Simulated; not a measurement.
# DyBr3Cs, LDA +U with spin-orbit coupling: a self-consistent calculation at fixed positions

Program: an electronic-structure code (development build), plane waves with its own PAW datasets. The cell is a known structure type with other elements put in, at an estimated volume. It was generated, and needn't be a real material.

## Input

Lengths are in Å, energies in eV and positions fractional. Keys for the starting density, mixing and convergence are left out.

```yaml
crystal:
  lattice:
    - [5.87170542, 0.0, 0.0]
    - [0.0, 5.87170542, 0.0]
    - [0.0, 0.0, 5.87170542]
  atoms:
    - { symbol: Dy, position: [0.0, 0.0, 0.0] }
    - { symbol: Br, position: [0.5, 0.0, 0.0] }
    - { symbol: Br, position: [0.0, 0.5, 0.0] }
    - { symbol: Br, position: [0.0, 0.0, 0.5] }
    - { symbol: Cs, position: [0.5, 0.5, 0.5] }
kpoints:
  mp_grid: { grid: [3, 3, 3], shift: [0.0, 0.0, 0.0] }
magnetization:
  noncollinear: true
  spin_orbit: true
scf:
  occupations: { method: fermi_dirac }
hamiltonian:
  pseudopotentials: { kind: paw_fr }
  xc: lda
  hubbard:
    projectors: all-electron-ortho-atomic
    sites: [{ species: Dy, l: f, u: 3.23, j: 0.7 }]
basis:
  ecutwfc: 420
```

## Result

- Free energy: -24000.4800 eV per cell, -4800.0960 eV per atom (its zero depends on the PAW datasets)
- Energy extrapolated to zero smearing: -24000.4630 eV per cell
- Valence electrons: 50
- k-points at the start of the run: 14 (the crystal's symmetry wasn't imposed)
- Spin: spinor wavefunctions, with every site's spin moment under 0.01 μB

Electrons near each atom are the smooth valence density's integral over a sphere (radii in Å: Dy 1.40, Br 1.40, Cs 1.40). The spheres may overlap, only waves up to 11 Å⁻¹ are summed, and the values aren't ionic charges.

| Atom | Electrons |
|---|---|
| Dy 1 | 17.89 |
| Br 2 | 6.09 |
| Br 3 | 6.09 |
| Br 4 | 6.09 |
| Cs 5 | 6.64 |

Eigenvalues of the Hubbard occupation matrices (spin and orbital together):

- Dy 1 4f: 0.00 0.00 0.00 0.00 0.96 0.96 1.00 1.00 1.00 1.00 1.00 1.00 1.00 1.00

Long-wave Fourier components of the smooth valence density, as its integral over the cell times exp(-iG·r), in electrons:

| h k l | d, Å | Re | Im |
|---|---|---|---|
| 0 0 1 | 5.872 | 16.4 | 0.00 |
| 0 1 0 | 5.872 | 16.4 | 0.00 |
| 1 0 0 | 5.872 | 16.4 | 0.00 |
| 0 1 1 | 4.152 | 15.6 | 0.00 |
| 0 1 -1 | 4.152 | 15.6 | 0.00 |
| 1 0 1 | 4.152 | 15.6 | 0.00 |
| 1 0 -1 | 4.152 | 15.6 | 0.00 |
| 1 1 0 | 4.152 | 15.6 | 0.00 |
| 1 -1 0 | 4.152 | 15.6 | 0.00 |
| 1 1 1 | 3.390 | -0.51 | 0.00 |
| 1 1 -1 | 3.390 | -0.51 | 0.00 |
| 1 -1 1 | 3.390 | -0.51 | 0.00 |
| 1 -1 -1 | 3.390 | -0.51 | 0.00 |
| 0 0 2 | 2.936 | 23.7 | 0.00 |

A later search on this cell and these settings reached a state 628 meV per atom lower, so the state above isn't the ground state. An open f shell has many self-consistent states, and a run often ends in a higher one.
